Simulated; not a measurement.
# Fe4P2O10, PBE +U: a self-consistent calculation at fixed positions

Program: an electronic-structure code (development build), plane waves with its own PAW datasets. The cell is strained, with displaced atoms. It was generated, and needn't be a real material.

## Input

Lengths are in Å, energies in eV and positions fractional. Keys for the starting density, mixing and convergence are left out.

```yaml
crystal:
  lattice:
    - [0.139381, 5.271978, 0.016673]
    - [5.241353, 0.139381, 0.007707]
    - [2.681372, 2.686221, -6.124987]
  atoms:
    - { symbol: Fe, position: [0.493687, 0.530675, 0.973124], spin: 4.0 }
    - { symbol: Fe, position: [0.442433, 0.994426, 0.508255], spin: -4.0 }
    - { symbol: Fe, position: [0.013396, 0.507252, 0.995973], spin: 4.0 }
    - { symbol: Fe, position: [0.526976, 0.510406, 0.480783], spin: -4.0 }
    - { symbol: P, position: [0.883483, 0.095456, 0.740152], spin: 0.0 }
    - { symbol: P, position: [0.109365, 0.880287, 0.2552], spin: 0.0 }
    - { symbol: O, position: [0.279605, 0.798123, 0.398209], spin: 0.0 }
    - { symbol: O, position: [0.859149, 0.80846, 0.880872], spin: 0.0 }
    - { symbol: O, position: [0.835475, 0.840843, 0.378875], spin: 0.0 }
    - { symbol: O, position: [0.812354, 0.329837, 0.863681], spin: 0.0 }
    - { symbol: O, position: [0.712195, 0.182851, 0.610888], spin: 0.0 }
    - { symbol: O, position: [0.187377, 0.732942, 0.096732], spin: 0.0 }
    - { symbol: O, position: [0.149663, 0.179045, 0.639457], spin: 0.0 }
    - { symbol: O, position: [0.150376, 0.184542, 0.126116], spin: 0.0 }
    - { symbol: O, position: [0.596873, 0.371828, 0.255073], spin: 0.0 }
    - { symbol: O, position: [0.364505, 0.64831, 0.750636], spin: 0.0 }
kpoints:
  mp_grid: { grid: [4, 4, 3], shift: [0.0, 0.5, 0.0] }
magnetization:
  spin_polarized: true
scf:
  occupations: { method: gaussian, width: 0.0578 }
hamiltonian:
  pseudopotentials: { kind: paw }
  xc: pbe
  hubbard:
    projectors: all-electron-ortho-atomic
    sites: [{ species: Fe, l: d, u_eff: 1.06 }]
basis:
  ecutwfc: 420
```

## Result

- Free energy: -25101.5947 eV per cell, -1568.8497 eV per atom (its zero depends on the PAW datasets)
- Energy extrapolated to zero smearing: -25101.5947 eV per cell
- Valence electrons: 134
- k-points at the start of the run: 24
- Spin: collinear
- Total spin moment of the cell: about 0.0 μB

Electrons near each atom are the smooth valence density's integral over a sphere (radii in Å: Fe 1.40, P 1.39, O 0.95). The spheres may overlap, only waves up to 11 Å⁻¹ are summed, and the values aren't ionic charges. The spin moments are the program's own, from other spheres that don't overlap.

| Atom | Electrons | Spin moment, μB |
|---|---|---|
| Fe 1 | 15.87 | 3.36 |
| Fe 2 | 16.07 | -3.48 |
| Fe 3 | 16.45 | 3.37 |
| Fe 4 | 15.65 | -3.42 |
| P 5 | 11.31 | 0.00 |
| P 6 | 11.18 | 0.00 |
| O 7 | 5.98 | -0.10 |
| O 8 | 6.12 | 0.08 |
| O 9 | 6.15 | -0.05 |
| O 10 | 5.79 | 0.13 |
| O 11 | 6.00 | -0.06 |
| O 12 | 5.98 | 0.09 |
| O 13 | 6.24 | -0.07 |
| O 14 | 6.03 | 0.10 |
| O 15 | 5.68 | -0.12 |
| O 16 | 5.79 | 0.03 |

Long-wave Fourier components of the smooth valence density, as its integral over the cell times exp(-iG·r), in electrons:

| h k l | d, Å | Re | Im |
|---|---|---|---|
| 0 0 1 | 6.137 | -0.68 | 3.34 |
| 1 0 0 | 4.851 | -15.1 | -5.00 |
| 1 0 1 | 4.829 | 22.8 | 0.08 |
| 0 1 0 | 4.821 | -19.2 | 5.89 |
| 0 1 1 | 4.811 | -24.8 | 1.86 |
| 1 1 1 | 3.816 | 0.45 | 5.44 |
| 1 -1 0 | 3.618 | 0.73 | -3.02 |
| 1 1 0 | 3.250 | 19.5 | -7.26 |
| 1 0 -1 | 3.241 | 33.7 | -1.05 |
| 1 1 2 | 3.231 | -15.3 | 1.20 |
| 0 1 -1 | 3.228 | -34.0 | 3.54 |
| 1 0 2 | 3.221 | -32.7 | -9.33 |
| 0 1 2 | 3.220 | -35.9 | -3.41 |
| 1 -1 -1 | 3.120 | 12.5 | 8.34 |

This state isn't known to be the ground state.
